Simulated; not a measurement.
# Sn4P3, RPBE: a self-consistent calculation at fixed positions

Program: an electronic-structure code (development build), plane waves with its own PAW datasets. The cell is a crystal's, with a point defect. It was generated, and needn't be a real material.

## Input

Lengths are in Å, energies in eV and positions fractional. Keys for the starting density, mixing and convergence are left out.

```yaml
crystal:
  lattice:
    - [1.836114, 5.730708, 2.923672]
    - [5.635226, -1.908291, 2.838405]
    - [1.873328, 1.863456, -2.857416]
  atoms:
    - { symbol: Sn, position: [0.996568, 0.989536, 0.014256] }
    - { symbol: Sn, position: [0.996583, 0.495329, 0.483644] }
    - { symbol: Sn, position: [0.522038, 0.237048, 0.73602] }
    - { symbol: Sn, position: [0.50026, 0.75342, 0.25469] }
    - { symbol: P, position: [0.202499, 0.097594, 0.489565] }
    - { symbol: P, position: [0.707528, 0.361855, 0.213954] }
    - { symbol: P, position: [0.714137, 0.856309, 0.691757] }
kpoints:
  mp_grid: { grid: [3, 3, 5], shift: [0.5, 0.0, 0.0] }
magnetization:
  spin_polarized: false
scf:
  occupations: { method: fermi_dirac }
  lower_state_search: "off"
hamiltonian:
  pseudopotentials: { kind: paw }
  xc: rpbe
total_charge: 2
basis:
  ecutwfc: 420
```

## Result

- Free energy: -26425.6140 eV per cell, -3775.0877 eV per atom (its zero depends on the PAW datasets)
- Energy extrapolated to zero smearing: -26425.5573 eV per cell
- Valence electrons: 69
- k-points at the start of the run: 23
- Spin: not polarised

Electrons near each atom are the smooth valence density's integral over a sphere (radii in Å: Sn 1.40, P 1.39). The spheres may overlap, only waves up to 11 Å⁻¹ are summed, and the values aren't ionic charges.

| Atom | Electrons |
|---|---|
| Sn 1 | 12.12 |
| Sn 2 | 11.95 |
| Sn 3 | 12.16 |
| Sn 4 | 12.10 |
| P 5 | 4.42 |
| P 6 | 4.53 |
| P 7 | 4.50 |

Long-wave Fourier components of the smooth valence density, as its integral over the cell times exp(-iG·r), in electrons:

| h k l | d, Å | Re | Im |
|---|---|---|---|
| 0 1 0 | 6.467 | 4.44 | -1.74 |
| 1 0 0 | 6.406 | -0.68 | 6.14 |
| 1 1 0 | 5.054 | -0.72 | -2.90 |
| 1 -1 0 | 4.173 | 0.15 | -2.07 |
| 0 0 1 | 3.781 | -4.12 | -2.19 |
| 1 0 1 | 3.649 | -0.89 | 0.33 |
| 0 1 -1 | 3.393 | 0.64 | -1.68 |
| 0 2 0 | 3.233 | -0.13 | 2.72 |
| 1 1 1 | 3.213 | -0.22 | -0.62 |
| 2 0 0 | 3.203 | 28.6 | -4.74 |
| 0 1 1 | 3.149 | 28.3 | 4.43 |
| 1 -1 1 | 3.144 | 28.2 | 0.91 |
| 1 2 0 | 3.135 | 28.4 | -1.10 |
| 2 1 0 | 3.114 | -3.37 | 0.54 |

This state isn't known to be the ground state.
